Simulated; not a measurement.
# BaMoP2O8, PBE: a self-consistent calculation at fixed positions

Program: an electronic-structure code (development build), plane waves with its own PAW datasets. The cell is strained, with displaced atoms. It was generated, and needn't be a real material.

## Input

Lengths are in Å, energies in eV and positions fractional. Keys for the starting density, mixing and convergence are left out.

```yaml
crystal:
  lattice:
    - [3.975571, 2.482785, 0.045784]
    - [4.056037, -2.60802, -0.028736]
    - [0.620644, -0.119948, -7.366411]
  atoms:
    - { symbol: Ba, position: [0.983243, 0.010311, 0.992849] }
    - { symbol: Mo, position: [0.011363, 0.990995, 0.506225] }
    - { symbol: P, position: [0.625621, 0.626713, 0.715883] }
    - { symbol: P, position: [0.378741, 0.386995, 0.282239] }
    - { symbol: O, position: [0.297943, 0.754253, 0.690064] }
    - { symbol: O, position: [0.216251, 0.730644, 0.310962] }
    - { symbol: O, position: [0.711183, 0.254358, 0.320103] }
    - { symbol: O, position: [0.784302, 0.278149, 0.681091] }
    - { symbol: O, position: [0.751312, 0.760241, 0.569309] }
    - { symbol: O, position: [0.235248, 0.249235, 0.43709] }
    - { symbol: O, position: [0.706693, 0.685614, 0.892197] }
    - { symbol: O, position: [0.323885, 0.300334, 0.123023] }
kpoints:
  mp_grid: { grid: [4, 4, 3], shift: [0.5, 0.5, 0.5] }
magnetization:
  spin_polarized: false
scf:
  occupations: { method: fermi_dirac }
  lower_state_search: "off"
hamiltonian:
  pseudopotentials: { kind: paw }
  xc: pbe
basis:
  ecutwfc: 420
```

## Result

- Free energy: -16960.4955 eV per cell, -1413.3746 eV per atom (its zero depends on the PAW datasets)
- Energy extrapolated to zero smearing: -16960.3680 eV per cell
- Valence electrons: 82
- k-points at the start of the run: 24
- Spin: not polarised

Electrons near each atom are the smooth valence density's integral over a sphere (radii in Å: Ba 1.40, Mo 1.40, P 1.39, O 0.95). The spheres may overlap, only waves up to 11 Å⁻¹ are summed, and the values aren't ionic charges.

| Atom | Electrons |
|---|---|
| Ba 1 | 7.40 |
| Mo 2 | 13.66 |
| P 3 | 11.52 |
| P 4 | 11.54 |
| O 5 | 6.18 |
| O 6 | 6.01 |
| O 7 | 6.10 |
| O 8 | 6.00 |
| O 9 | 6.08 |
| O 10 | 5.97 |
| O 11 | 5.98 |
| O 12 | 6.11 |

Long-wave Fourier components of the smooth valence density, as its integral over the cell times exp(-iG·r), in electrons:

| h k l | d, Å | Re | Im |
|---|---|---|---|
| 0 0 1 | 7.365 | -17.0 | 0.63 |
| 0 1 0 | 4.350 | 6.75 | 0.19 |
| 1 0 0 | 4.238 | 7.74 | 0.42 |
| 1 1 0 | 4.001 | 16.4 | -0.51 |
| 0 1 1 | 3.865 | -19.9 | 0.62 |
| 1 0 1 | 3.703 | -20.1 | 2.10 |
| 0 0 2 | 3.683 | 3.93 | -0.63 |
| 1 0 -1 | 3.645 | 6.85 | 0.28 |
| 1 1 1 | 3.642 | 5.77 | 0.84 |
| 0 1 -1 | 3.637 | 7.36 | -0.76 |
| 1 1 -1 | 3.402 | -21.4 | 0.88 |
| 0 1 2 | 2.912 | 12.3 | -0.90 |
| 1 1 2 | 2.826 | -6.56 | -0.07 |
| 1 0 2 | 2.805 | 11.2 | 1.81 |

This state isn't known to be the ground state.
